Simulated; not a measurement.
# FeSnAg2S4, PBE: a self-consistent calculation at fixed positions

Program: an electronic-structure code (development build), plane waves with its own PAW datasets. The cell is strained, with displaced atoms. It was generated, and needn't be a real material.

## Input

Lengths are in Å, energies in eV and positions fractional. Keys for the starting density, mixing and convergence are left out.

```yaml
crystal:
  lattice:
    - [-0.007968, 5.67926, 0.03121]
    - [5.702123, -0.007968, 0.024551]
    - [2.823638, 2.80585, -5.337306]
  atoms:
    - { symbol: Fe, position: [0.942481, 0.013118, 0.023402] }
    - { symbol: Sn, position: [0.516146, 0.478379, 0.009988] }
    - { symbol: Ag, position: [0.22809, 0.768054, 0.517949] }
    - { symbol: Ag, position: [0.817361, 0.291218, 0.437729] }
    - { symbol: S, position: [0.312245, 0.367541, 0.784518] }
    - { symbol: S, position: [0.550738, 0.060457, 0.267361] }
    - { symbol: S, position: [0.865449, 0.934518, 0.756282] }
    - { symbol: S, position: [0.151267, 0.616295, 0.273362] }
kpoints:
  mp_grid: { grid: [4, 4, 4], shift: [0.5, 0.5, 0.0] }
magnetization:
  spin_polarized: false
scf:
  occupations: { method: fermi_dirac }
  lower_state_search: "off"
hamiltonian:
  pseudopotentials: { kind: paw }
  xc: pbe
basis:
  ecutwfc: 420
```

## Result

- Free energy: -29292.0043 eV per cell, -3661.5005 eV per atom (its zero depends on the PAW datasets)
- Energy extrapolated to zero smearing: -29291.8643 eV per cell
- Valence electrons: 92
- k-points at the start of the run: 32
- Spin: not polarised

Electrons near each atom are the smooth valence density's integral over a sphere (radii in Å: Fe 1.40, Sn 1.40, Ag 1.40, S 1.32). The spheres may overlap, only waves up to 11 Å⁻¹ are summed, and the values aren't ionic charges.

| Atom | Electrons |
|---|---|
| Fe 1 | 15.58 |
| Sn 2 | 12.32 |
| Ag 3 | 18.64 |
| Ag 4 | 18.22 |
| S 5 | 5.34 |
| S 6 | 5.90 |
| S 7 | 5.43 |
| S 8 | 5.57 |

Long-wave Fourier components of the smooth valence density, as its integral over the cell times exp(-iG·r), in electrons:

| h k l | d, Å | Re | Im |
|---|---|---|---|
| 0 0 1 | 5.365 | -6.18 | -7.21 |
| 0 1 0 | 5.053 | 2.50 | -2.47 |
| 1 0 0 | 5.042 | 10.5 | 1.72 |
| 0 1 1 | 5.017 | -0.85 | -4.22 |
| 1 0 1 | 4.997 | 0.13 | 7.30 |
| 1 -1 0 | 4.029 | -8.28 | 5.54 |
| 1 1 1 | 4.018 | -7.13 | 9.19 |
| 1 1 0 | 3.238 | 41.2 | 5.81 |
| 1 -1 -1 | 3.225 | 45.0 | -8.10 |
| 1 -1 1 | 3.219 | 45.1 | 17.1 |
| 1 1 2 | 3.195 | 45.7 | -12.8 |
| 0 1 -1 | 3.042 | 9.24 | -4.21 |
| 1 0 -1 | 3.042 | -9.73 | 7.55 |
| 0 1 2 | 3.018 | 12.2 | -3.94 |

This state isn't known to be the ground state.
